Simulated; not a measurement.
# PdCl6, HSE06: a self-consistent calculation at fixed positions

Program: an electronic-structure code (development build), plane waves with its own PAW datasets. The system is an isolated atom, molecule or cluster in a periodic box.

## Input

Lengths are in Å, energies in eV and positions fractional. Keys for the starting density, mixing and convergence are left out.

```yaml
crystal:
  lattice:
    - [14.660664, 0.0, 0.0]
    - [0.0, 15.234486, 0.0]
    - [0.0, 0.0, 15.171364]
  atoms:
    - { symbol: Pd, position: [0.500288993, 0.49448339, 0.493386807], spin: 1 }
    - { symbol: Cl, position: [0.423659406, 0.375990329, 0.428937331] }
    - { symbol: Cl, position: [0.401999833, 0.602730493, 0.421521557] }
    - { symbol: Cl, position: [0.579486309, 0.624009671, 0.568537913] }
    - { symbol: Cl, position: [0.602268629, 0.400437674, 0.576704977] }
    - { symbol: Cl, position: [0.609293325, 0.505714402, 0.377554666] }
    - { symbol: Cl, position: [0.390706675, 0.490572945, 0.622445334] }
kpoints:
  mp_grid: { grid: [1, 1, 1], shift: [0, 0, 0] }
magnetization:
  spin_polarized: true
scf:
  occupations: { method: gaussian, width: 0.0217 }
hamiltonian:
  pseudopotentials: { kind: paw }
  xc: hse06
basis:
  ecutwfc: 420
```

## Result

- Free energy: -13453.9767 eV per cell, -1921.9967 eV per atom (its zero depends on the PAW datasets)
- Energy extrapolated to zero smearing: -13453.9767 eV per cell
- Valence electrons: 60
- k-points at the start of the run: 1
- Spin: collinear
- Total spin moment of the cell: about 2.0 μB

Electrons near each atom are the smooth valence density's integral over a sphere (radii in Å: Pd 1.40, Cl 1.28). The spheres may overlap, only waves up to 11 Å⁻¹ are summed, and the values aren't ionic charges. The spin moments are the program's own, from other spheres that don't overlap.

| Atom | Electrons | Spin moment, μB |
|---|---|---|
| Pd 1 | 17.08 | -0.02 |
| Cl 2 | 6.08 | 0.02 |
| Cl 3 | 6.01 | 0.24 |
| Cl 4 | 5.90 | 0.56 |
| Cl 5 | 6.01 | 0.25 |
| Cl 6 | 6.05 | 0.06 |
| Cl 7 | 5.91 | 0.52 |

Long-wave Fourier components of the smooth valence density, as its integral over the cell times exp(-iG·r), in electrons:

| h k l | d, Å | Re | Im |
|---|---|---|---|
| 0 1 0 | 15.235 | -51.8 | -0.74 |
| 0 0 1 | 15.171 | -51.7 | -1.03 |
| 1 0 0 | 14.661 | -51.0 | 0.30 |
| 0 1 1 | 10.750 | 44.8 | 1.61 |
| 0 1 -1 | 10.750 | 44.5 | -0.25 |
| 1 1 0 | 10.564 | 44.1 | 0.39 |
| 1 -1 0 | 10.564 | 44.4 | -0.97 |
| 1 0 1 | 10.543 | 44.0 | 0.73 |
| 1 0 -1 | 10.543 | 44.9 | -1.34 |
| 1 1 1 | 8.669 | -39.2 | -1.35 |
| 1 1 -1 | 8.669 | -37.7 | 0.65 |
| 1 -1 1 | 8.669 | -39.9 | 0.07 |
| 1 -1 -1 | 8.669 | -37.6 | 1.78 |
| 0 2 0 | 7.617 | 32.8 | 1.48 |

This state isn't known to be the ground state.
